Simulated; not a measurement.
# Sb4, PBE: a self-consistent calculation at fixed positions

Program: an electronic-structure code (development build), plane waves with its own PAW datasets. The cell is a known structure type with other elements put in, then strained and with its atoms displaced. It was generated, and needn't be a real material.

## Input

Lengths are in Å, energies in eV and positions fractional. Keys for the starting density, mixing and convergence are left out.

```yaml
crystal:
  lattice:
    - [3.867727, 0.038223, -0.067926]
    - [1.873455, -6.160038, -0.09335]
    - [0.089671, -0.049606, -5.183737]
  atoms:
    - { symbol: Sb, position: [0.148007, 0.802407, 0.884728] }
    - { symbol: Sb, position: [0.416119, 0.178291, 0.473] }
    - { symbol: Sb, position: [0.774923, 0.224385, 0.146794] }
    - { symbol: Sb, position: [0.580537, 0.796664, 0.595376] }
kpoints:
  mp_grid: { grid: [5, 3, 4], shift: [0.0, 0.5, 0.0] }
magnetization:
  spin_polarized: false
scf:
  occupations: { method: fermi_dirac }
  lower_state_search: "off"
hamiltonian:
  pseudopotentials: { kind: paw }
  xc: pbe
basis:
  ecutwfc: 420
```

## Result

- Free energy: -25930.5121 eV per cell, -6482.6280 eV per atom (its zero depends on the PAW datasets)
- Energy extrapolated to zero smearing: -25930.4976 eV per cell
- Valence electrons: 60
- k-points at the start of the run: 31
- Spin: not polarised

Electrons near each atom are the smooth valence density's integral over a sphere (radii in Å: Sb 1.40). The spheres may overlap, only waves up to 11 Å⁻¹ are summed, and the values aren't ionic charges.

| Atom | Electrons |
|---|---|
| Sb 1 | 13.55 |
| Sb 2 | 13.67 |
| Sb 3 | 13.43 |
| Sb 4 | 13.74 |

Long-wave Fourier components of the smooth valence density, as its integral over the cell times exp(-iG·r), in electrons:

| h k l | d, Å | Re | Im |
|---|---|---|---|
| 0 1 0 | 6.177 | 15.5 | 0.21 |
| 0 0 1 | 5.181 | -5.54 | 3.16 |
| 0 1 1 | 4.008 | -26.4 | 4.20 |
| 0 1 -1 | 3.932 | 18.9 | 0.36 |
| 1 0 0 | 3.710 | -10.1 | 1.74 |
| 1 1 0 | 3.668 | 4.16 | 1.77 |
| 0 2 0 | 3.089 | -29.0 | 0.59 |
| 1 0 1 | 3.057 | 27.9 | 0.12 |
| 1 1 1 | 3.050 | 27.2 | -1.54 |
| 1 0 -1 | 2.978 | 10.3 | 1.48 |
| 1 1 -1 | 2.940 | 21.3 | 6.02 |
| 1 -1 0 | 2.847 | -10.5 | -4.53 |
| 1 2 0 | 2.791 | 6.54 | 1.00 |
| 0 2 1 | 2.676 | -7.88 | 3.61 |

This state isn't known to be the ground state.
